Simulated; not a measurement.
# Ge2Co2Cr2PbNd2NiO5, PBE: a self-consistent calculation at fixed positions

Program: an electronic-structure code (development build), plane waves with its own PAW datasets. The cell is a stack of two films. It was generated, and needn't be a real material.

## Input

Lengths are in Å, energies in eV and positions fractional. Keys for the starting density, mixing and convergence are left out.

```yaml
crystal:
  lattice:
    - [3.936745, -0.062224, 0.000549]
    - [0.086951, -5.432985, 0.020543]
    - [0.001403, -0.03758, 10.145228]
  atoms:
    - { symbol: Ge, position: [0.572033, 0.269005, 0.283988] }
    - { symbol: Ge, position: [0.082737, 0.754088, 0.167683] }
    - { symbol: Co, position: [0.600734, 0.756459, 0.293337] }
    - { symbol: Co, position: [0.062602, 0.255336, 0.167364] }
    - { symbol: Cr, position: [0.599301, 0.500534, 0.068098] }
    - { symbol: Cr, position: [0.609481, 0.98896, 0.05327] }
    - { symbol: Pb, position: [0.009818, 0.760501, 0.883679] }
    - { symbol: Nd, position: [0.996624, 0.256527, 0.64456] }
    - { symbol: Nd, position: [0.490305, 0.767073, 0.546285] }
    - { symbol: Ni, position: [0.500369, 0.263285, 0.879559] }
    - { symbol: O, position: [0.989202, 0.514245, 0.475927] }
    - { symbol: O, position: [0.993058, 0.014425, 0.478565] }
    - { symbol: O, position: [0.524089, 0.482243, 0.718918] }
    - { symbol: O, position: [0.525095, 0.013844, 0.724021] }
    - { symbol: O, position: [0.009738, 0.251582, 0.881587] }
kpoints:
  mp_grid: { grid: [5, 4, 2], shift: [0.0, 0.5, 0.0] }
magnetization:
  spin_polarized: false
scf:
  occupations: { method: fermi_dirac }
  lower_state_search: "off"
hamiltonian:
  pseudopotentials: { kind: paw }
  xc: pbe
basis:
  ecutwfc: 420
```

## Result

- Free energy: -60839.9263 eV per cell, -4055.9951 eV per atom (its zero depends on the PAW datasets)
- Energy extrapolated to zero smearing: -60839.2860 eV per cell
- Valence electrons: 180
- k-points at the start of the run: 20
- Spin: not polarised

Electrons near each atom are the smooth valence density's integral over a sphere (radii in Å: Ge 1.40, Co 1.39, Cr 1.40, Pb 1.40, Nd 1.40, Ni 1.38, O 0.95). The spheres may overlap, only waves up to 11 Å⁻¹ are summed, and the values aren't ionic charges.

| Atom | Electrons |
|---|---|
| Ge 1 | 13.00 |
| Ge 2 | 13.26 |
| Co 3 | 16.66 |
| Co 4 | 16.79 |
| Cr 5 | 13.55 |
| Cr 6 | 13.47 |
| Pb 7 | 11.98 |
| Nd 8 | 11.78 |
| Nd 9 | 11.66 |
| Ni 10 | 18.12 |
| O 11 | 5.56 |
| O 12 | 5.58 |
| O 13 | 5.64 |
| O 14 | 5.63 |
| O 15 | 5.59 |

Long-wave Fourier components of the smooth valence density, as its integral over the cell times exp(-iG·r), in electrons:

| h k l | d, Å | Re | Im |
|---|---|---|---|
| 0 0 1 | 10.145 | 25.2 | -16.6 |
| 0 1 0 | 5.431 | -1.03 | -10.8 |
| 0 0 2 | 5.072 | -11.5 | -11.2 |
| 0 1 1 | 4.803 | 13.3 | -11.4 |
| 0 1 -1 | 4.773 | -14.7 | -14.7 |
| 1 0 0 | 3.935 | -16.4 | 16.5 |
| 0 1 2 | 3.721 | 4.75 | 10.1 |
| 0 1 -2 | 3.693 | 0.95 | 8.75 |
| 1 0 1 | 3.669 | 1.60 | 1.81 |
| 1 0 -1 | 3.669 | -12.6 | 3.16 |
| 0 0 3 | 3.382 | -18.3 | 17.5 |
| 1 1 0 | 3.236 | -1.44 | -1.47 |
| 1 -1 0 | 3.139 | 4.39 | 1.59 |
| 1 0 2 | 3.109 | 1.08 | -13.0 |

This state isn't known to be the ground state.
